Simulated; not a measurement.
# Ru2Sb2Li, a composed functional: a self-consistent calculation at fixed positions

Program: an electronic-structure code (development build), plane waves with its own PAW datasets. The cell is a known structure type with other elements put in, at an estimated volume. It was generated, and needn't be a real material.

## Input

Lengths are in Å, energies in eV and positions fractional. Keys for the starting density, mixing and convergence are left out.

```yaml
crystal:
  lattice:
    - [4.392879, 0.0, 0.0]
    - [-2.196439, 3.804345, 0.0]
    - [0.0, 0.0, 7.226964]
  atoms:
    - { symbol: Ru, position: [0.3333, 0.6667, 0.6308] }
    - { symbol: Ru, position: [0.6667, 0.3333, 0.3692] }
    - { symbol: Sb, position: [0.6667, 0.3333, 0.7471] }
    - { symbol: Sb, position: [0.3333, 0.6667, 0.2529] }
    - { symbol: Li, position: [0.0, 0.0, 0.0] }
kpoints:
  mp_grid: { grid: [3, 3, 2], shift: [0, 0, 0] }
magnetization:
  spin_polarized: false
scf:
  occupations: { method: fermi_dirac }
hamiltonian:
  pseudopotentials: { kind: paw }
  xc: { exchange: pbesol, correlation: pbesol, exx: { coeff: 0.076 } }
basis:
  ecutwfc: 420
```

## Result

The hybrid ran on the mesh above. Its free energy and density were then corrected to a 5×5×3 mesh, by adding the change that a PBEsol run showed between the two meshes.

- Free energy: -24677.6766 eV per cell, -4935.5353 eV per atom (its zero depends on the PAW datasets)
- Valence electrons: 65
- k-points at the start of the run: 8
- Spin: not polarised

Electrons near each atom are the smooth valence density's integral over a sphere (radii in Å: Ru 1.40, Sb 1.40, Li 1.40). The spheres may overlap, only waves up to 11 Å⁻¹ are summed, and the values aren't ionic charges.

| Atom | Electrons |
|---|---|
| Ru 1 | 14.96 |
| Ru 2 | 14.96 |
| Sb 3 | 13.20 |
| Sb 4 | 13.20 |
| Li 5 | 2.39 |

Long-wave Fourier components of the smooth valence density, as its integral over the cell times exp(-iG·r), in electrons:

| h k l | d, Å | Re | Im |
|---|---|---|---|
| 0 0 1 | 7.227 | -17.8 | 0.00 |
| 0 1 0 | 3.804 | -20.0 | 0.00 |
| 1 0 0 | 3.804 | -20.0 | 0.00 |
| 1 -1 0 | 3.804 | -20.0 | 0.00 |
| 0 0 2 | 3.614 | -20.0 | 0.00 |
| 0 1 1 | 3.366 | 12.5 | 0.00 |
| 0 1 -1 | 3.366 | 5.98 | 0.00 |
| 1 0 1 | 3.366 | 5.98 | 0.00 |
| 1 0 -1 | 3.366 | 12.5 | 0.00 |
| 1 -1 1 | 3.366 | 12.5 | 0.00 |
| 1 -1 -1 | 3.366 | 5.99 | 0.00 |
| 0 1 2 | 2.620 | 24.0 | 0.00 |
| 0 1 -2 | 2.620 | -3.79 | 0.00 |
| 1 0 2 | 2.620 | -3.79 | 0.00 |

This state isn't known to be the ground state.
